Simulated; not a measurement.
# Rh6CaAs4, a composed functional: a self-consistent calculation at fixed positions

Program: an electronic-structure code (development build), plane waves with its own PAW datasets. The cell is strained, with displaced atoms. It was generated, and needn't be a real material.

## Input

Lengths are in Å, energies in eV and positions fractional. Keys for the starting density, mixing and convergence are left out.

```yaml
crystal:
  lattice:
    - [7.259701, 0.082464, -0.127431]
    - [-3.558435, 6.435387, 0.086737]
    - [-0.066449, 0.013862, 3.827797]
  atoms:
    - { symbol: Rh, position: [0.54217, 0.459382, 0.973363] }
    - { symbol: Rh, position: [0.88755, 0.447711, 0.954402] }
    - { symbol: Rh, position: [0.561417, 0.084159, 0.023459] }
    - { symbol: Ca, position: [0.982856, 0.996369, 0.013286] }
    - { symbol: As, position: [0.810528, 0.18202, 0.498784] }
    - { symbol: As, position: [0.404883, 0.19276, 0.520012] }
    - { symbol: As, position: [0.813077, 0.602687, 0.499152] }
    - { symbol: As, position: [0.337915, 0.660594, 0.020677] }
    - { symbol: Rh, position: [0.21138, 0.810504, 0.583475] }
    - { symbol: Rh, position: [0.602048, 0.791225, 0.47802] }
    - { symbol: Rh, position: [0.20392, 0.41403, 0.519237] }
kpoints:
  mp_grid: { grid: [3, 3, 5], shift: [0.0, 0.5, 0.5] }
magnetization:
  spin_polarized: false
scf:
  occupations: { method: fermi_dirac }
  lower_state_search: "off"
hamiltonian:
  pseudopotentials: { kind: paw }
  xc: { exchange: { b88: 0.7, rpw86: 0.3 }, correlation: pbesol }
basis:
  ecutwfc: 420
```

## Result

- Free energy: -59970.9551 eV per cell, -5451.9050 eV per atom (its zero depends on the PAW datasets)
- Energy extrapolated to zero smearing: -59970.8606 eV per cell
- Valence electrons: 172
- k-points at the start of the run: 23
- Spin: not polarised

Electrons near each atom are the smooth valence density's integral over a sphere (radii in Å: Rh 1.40, Ca 1.40, As 1.40). The spheres may overlap, only waves up to 11 Å⁻¹ are summed, and the values aren't ionic charges.

| Atom | Electrons |
|---|---|
| Rh 1 | 16.46 |
| Rh 2 | 16.57 |
| Rh 3 | 16.48 |
| Ca 4 | 8.49 |
| As 5 | 14.46 |
| As 6 | 14.34 |
| As 7 | 14.54 |
| As 8 | 14.51 |
| Rh 9 | 16.36 |
| Rh 10 | 16.41 |
| Rh 11 | 16.34 |

Long-wave Fourier components of the smooth valence density, as its integral over the cell times exp(-iG·r), in electrons:

| h k l | d, Å | Re | Im |
|---|---|---|---|
| 0 1 0 | 6.475 | -18.7 | -0.59 |
| 1 0 0 | 6.391 | -21.0 | 6.15 |
| 1 -1 0 | 6.269 | -19.2 | 1.01 |
| 0 0 1 | 3.826 | -15.3 | 9.26 |
| 1 1 0 | 3.747 | 1.99 | 0.32 |
| 1 -2 0 | 3.674 | -3.71 | -0.79 |
| 2 -1 0 | 3.627 | -0.28 | -1.23 |
| 1 0 -1 | 3.322 | -14.4 | 1.95 |
| 1 -1 -1 | 3.316 | -15.3 | -0.29 |
| 0 1 1 | 3.305 | -7.77 | -9.66 |
| 0 1 -1 | 3.283 | -7.65 | 0.74 |
| 1 0 1 | 3.244 | -2.87 | 10.5 |
| 0 2 0 | 3.238 | 1.22 | -7.94 |
| 1 -1 1 | 3.217 | 0.86 | -8.42 |

This state isn't known to be the ground state.
